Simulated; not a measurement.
# Si4Rh4, a composed functional: a self-consistent calculation at fixed positions

Program: an electronic-structure code (development build), plane waves with its own PAW datasets. The cell is a crystal's, with a point defect. It was generated, and needn't be a real material.

## Input

Lengths are in Å, energies in eV and positions fractional. Keys for the starting density, mixing and convergence are left out.

```yaml
crystal:
  lattice:
    - [4.460968, 0.054457, 0.085562]
    - [0.054219, 4.544966, 0.032668]
    - [2.201356, 0.061341, 5.115491]
  atoms:
    - { symbol: Si, position: [0.210806, 0.852607, 0.081316] }
    - { symbol: Rh, position: [0.303087, 0.361918, 0.395217] }
    - { symbol: Rh, position: [0.799454, 0.146123, 0.897054] }
    - { symbol: Rh, position: [0.695477, 0.641939, 0.615439] }
    - { symbol: Si, position: [0.236086, 0.872319, 0.598825] }
    - { symbol: Rh, position: [0.316653, 0.366647, 0.893187] }
    - { symbol: Si, position: [0.79633, 0.124221, 0.385573] }
    - { symbol: Si, position: [0.685426, 0.678714, 0.121763] }
kpoints:
  mp_grid: { grid: [5, 4, 4], shift: [0.5, 0.0, 0.0] }
magnetization:
  spin_polarized: false
scf:
  occupations: { method: methfessel_paxton, width: 0.0773 }
  lower_state_search: "off"
hamiltonian:
  pseudopotentials: { kind: paw }
  xc:
    exchange: { pbe: { weight: 1.0, kappa: 0.991, mu: 0.177 } }
    correlation: lyp
basis:
  ecutwfc: 420
```

## Result

- Free energy: -28000.8469 eV per cell, -3500.1059 eV per atom (its zero depends on the PAW datasets)
- Energy extrapolated to zero smearing: -28000.8475 eV per cell
- Valence electrons: 84
- k-points at the start of the run: 42
- Spin: not polarised

Electrons near each atom are the smooth valence density's integral over a sphere (radii in Å: Si 1.40, Rh 1.40). The spheres may overlap, only waves up to 11 Å⁻¹ are summed, and the values aren't ionic charges.

| Atom | Electrons |
|---|---|
| Si 1 | 3.94 |
| Rh 2 | 16.72 |
| Rh 3 | 16.78 |
| Rh 4 | 16.95 |
| Si 5 | 3.97 |
| Rh 6 | 17.02 |
| Si 7 | 3.84 |
| Si 8 | 3.95 |

Long-wave Fourier components of the smooth valence density, as its integral over the cell times exp(-iG·r), in electrons:

| h k l | d, Å | Re | Im |
|---|---|---|---|
| 0 0 1 | 5.072 | 0.68 | 15.0 |
| 0 1 0 | 4.544 | -14.7 | -17.0 |
| 1 0 1 | 4.103 | -8.08 | -0.20 |
| 1 0 0 | 4.063 | -9.53 | 0.27 |
| 0 1 1 | 3.407 | 9.50 | -13.1 |
| 0 1 -1 | 3.362 | 10.1 | -11.2 |
| 1 1 1 | 3.088 | 15.9 | 12.4 |
| 1 1 0 | 3.054 | -3.22 | 12.3 |
| 1 -1 0 | 3.004 | 23.5 | 11.8 |
| 1 -1 1 | 3.004 | -13.3 | 11.2 |
| 1 0 2 | 2.712 | 15.3 | -1.74 |
| 1 0 -1 | 2.678 | 14.7 | 1.60 |
| 0 0 2 | 2.536 | 8.60 | 16.4 |
| 1 1 2 | 2.355 | -25.1 | 7.85 |

This state isn't known to be the ground state.
